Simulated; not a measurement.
# V2Zr2SiB, r2SCAN: a self-consistent calculation at fixed positions

Program: an electronic-structure code (development build), plane waves with its own PAW datasets. The cell is a crystal's, with a point defect. It was generated, and needn't be a real material.

## Input

Lengths are in Å, energies in eV and positions fractional. Keys for the starting density, mixing and convergence are left out.

```yaml
crystal:
  lattice:
    - [3.632733, 0.002113, -0.018478]
    - [0.002113, 3.618795, -0.012672]
    - [-0.036065, -0.024734, 7.156857]
  atoms:
    - { symbol: V, position: [0.988925, 0.002942, 0.019124] }
    - { symbol: V, position: [0.45346, 0.522236, 0.008763] }
    - { symbol: Zr, position: [0.423066, 0.997739, 0.622985] }
    - { symbol: Zr, position: [0.971738, 0.464381, 0.398125] }
    - { symbol: Si, position: [0.465837, 0.962616, 0.254816] }
    - { symbol: B, position: [0.055878, 0.515473, 0.743953] }
kpoints:
  mp_grid: { grid: [5, 5, 3], shift: [0.5, 0.5, 0.0] }
magnetization:
  spin_polarized: false
scf:
  occupations: { method: cold, width: 0.2058 }
  lower_state_search: "off"
hamiltonian:
  pseudopotentials: { kind: paw }
  xc: r2scan
basis:
  ecutwfc: 500
```

## Result

- Free energy: -15021.5852 eV per cell, -2503.5975 eV per atom (its zero depends on the PAW datasets)
- Energy extrapolated to zero smearing: -15021.5889 eV per cell
- Valence electrons: 57
- k-points at the start of the run: 38
- Spin: not polarised

Electrons near each atom are the smooth valence density's integral over a sphere (radii in Å: V 1.40, Zr 1.40, Si 1.40, B 1.15). The spheres may overlap, only waves up to 11 Å⁻¹ are summed, and the values aren't ionic charges.

| Atom | Electrons |
|---|---|
| V 1 | 12.35 |
| V 2 | 12.38 |
| Zr 3 | 10.14 |
| Zr 4 | 10.19 |
| Si 5 | 3.91 |
| B 6 | 2.65 |

Long-wave Fourier components of the smooth valence density, as its integral over the cell times exp(-iG·r), in electrons:

| h k l | d, Å | Re | Im |
|---|---|---|---|
| 0 0 1 | 7.157 | 7.64 | -1.64 |
| 1 0 0 | 3.633 | 1.14 | -5.26 |
| 0 1 0 | 3.619 | 0.15 | 0.27 |
| 0 0 2 | 3.578 | 17.2 | -3.66 |
| 1 0 -1 | 3.252 | -3.76 | 4.87 |
| 0 1 -1 | 3.238 | 1.19 | -2.63 |
| 1 0 1 | 3.226 | 2.27 | -6.26 |
| 0 1 1 | 3.220 | -0.23 | 6.93 |
| 1 1 0 | 2.565 | 4.39 | -2.50 |
| 1 -1 0 | 2.562 | 3.20 | 2.07 |
| 1 0 -2 | 2.562 | 4.18 | -8.56 |
| 0 1 -2 | 2.553 | -2.06 | 10.3 |
| 1 0 2 | 2.536 | -2.16 | 6.51 |
| 0 1 2 | 2.536 | 0.34 | -9.50 |

This state isn't known to be the ground state.
